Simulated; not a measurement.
# Se2CrAg, a composed functional: a self-consistent calculation at fixed positions

Program: an electronic-structure code (development build), plane waves with its own PAW datasets. The cell matches entry 1509271 of the Crystallography Open Database, at 0.991 times its volume per atom.

## Input

Lengths are in Å, energies in eV and positions fractional. Keys for the starting density, mixing and convergence are left out.

```yaml
crystal:
  lattice:
    - [1.83968064, 1.06214019, 7.05102589]
    - [-1.83968064, 1.06214019, 7.05102589]
    - [0.0, -2.12428039, 7.05102589]
  atoms:
    - { symbol: Se, position: [0.14, 0.14, 0.14] }
    - { symbol: Cr, position: [0.73, 0.73, 0.73], spin: 3.0 }
    - { symbol: Ag, position: [0.27, 0.27, 0.27] }
    - { symbol: Se, position: [0.0, 0.0, 0.0] }
kpoints:
  mp_grid: { grid: [3, 3, 3], shift: [0, 0, 0] }
magnetization:
  spin_polarized: true
scf:
  occupations: { method: fermi_dirac }
hamiltonian:
  pseudopotentials: { kind: paw }
  xc:
    exchange: hjs_pbesol
    correlation: pbesol
    exx: { coeff: 0.295, omega: 0.184 }
basis:
  ecutwfc: 420
```

## Result

The hybrid ran on the mesh above. Its free energy and density were then corrected to a 6×6×6 mesh, by adding the change that a PBEsol run showed between the two meshes.

- Free energy: -21788.4071 eV per cell, -5447.1018 eV per atom (its zero depends on the PAW datasets)
- Valence electrons: 65
- k-points at the start of the run: 6
- Spin: collinear
- Total spin moment of the cell: about 3.0 μB

Electrons near each atom are the smooth valence density's integral over a sphere (radii in Å: Se 1.40, Cr 1.40, Ag 1.40). The spheres may overlap, only waves up to 11 Å⁻¹ are summed, and the values aren't ionic charges. The spin moments are the program's own, from other spheres that don't overlap.

| Atom | Electrons | Spin moment, μB |
|---|---|---|
| Se 1 | 14.97 | -0.38 |
| Cr 2 | 13.16 | 3.33 |
| Ag 3 | 18.17 | -0.03 |
| Se 4 | 15.43 | -0.18 |

Long-wave Fourier components of the smooth valence density, as its integral over the cell times exp(-iG·r), in electrons:

| h k l | d, Å | Re | Im |
|---|---|---|---|
| 1 1 1 | 7.051 | 12.9 | -2.77 |
| 2 2 2 | 3.526 | 0.69 | 12.7 |
| 0 0 1 | 3.151 | 15.5 | -12.0 |
| 0 1 0 | 3.151 | 15.5 | -12.0 |
| 1 0 0 | 3.151 | 15.5 | -12.0 |
| 1 1 0 | 3.051 | -12.6 | -9.94 |
| 0 1 1 | 3.051 | -12.6 | -9.94 |
| 1 0 1 | 3.051 | -12.6 | -9.94 |
| 1 2 1 | 2.729 | 18.7 | 2.26 |
| 2 1 1 | 2.729 | 18.7 | 2.26 |
| 1 1 2 | 2.729 | 18.7 | 2.26 |
| 2 2 1 | 2.545 | -4.76 | 6.91 |
| 1 2 2 | 2.545 | -4.76 | 6.91 |
| 2 1 2 | 2.545 | -4.76 | 6.91 |

This state isn't known to be the ground state.
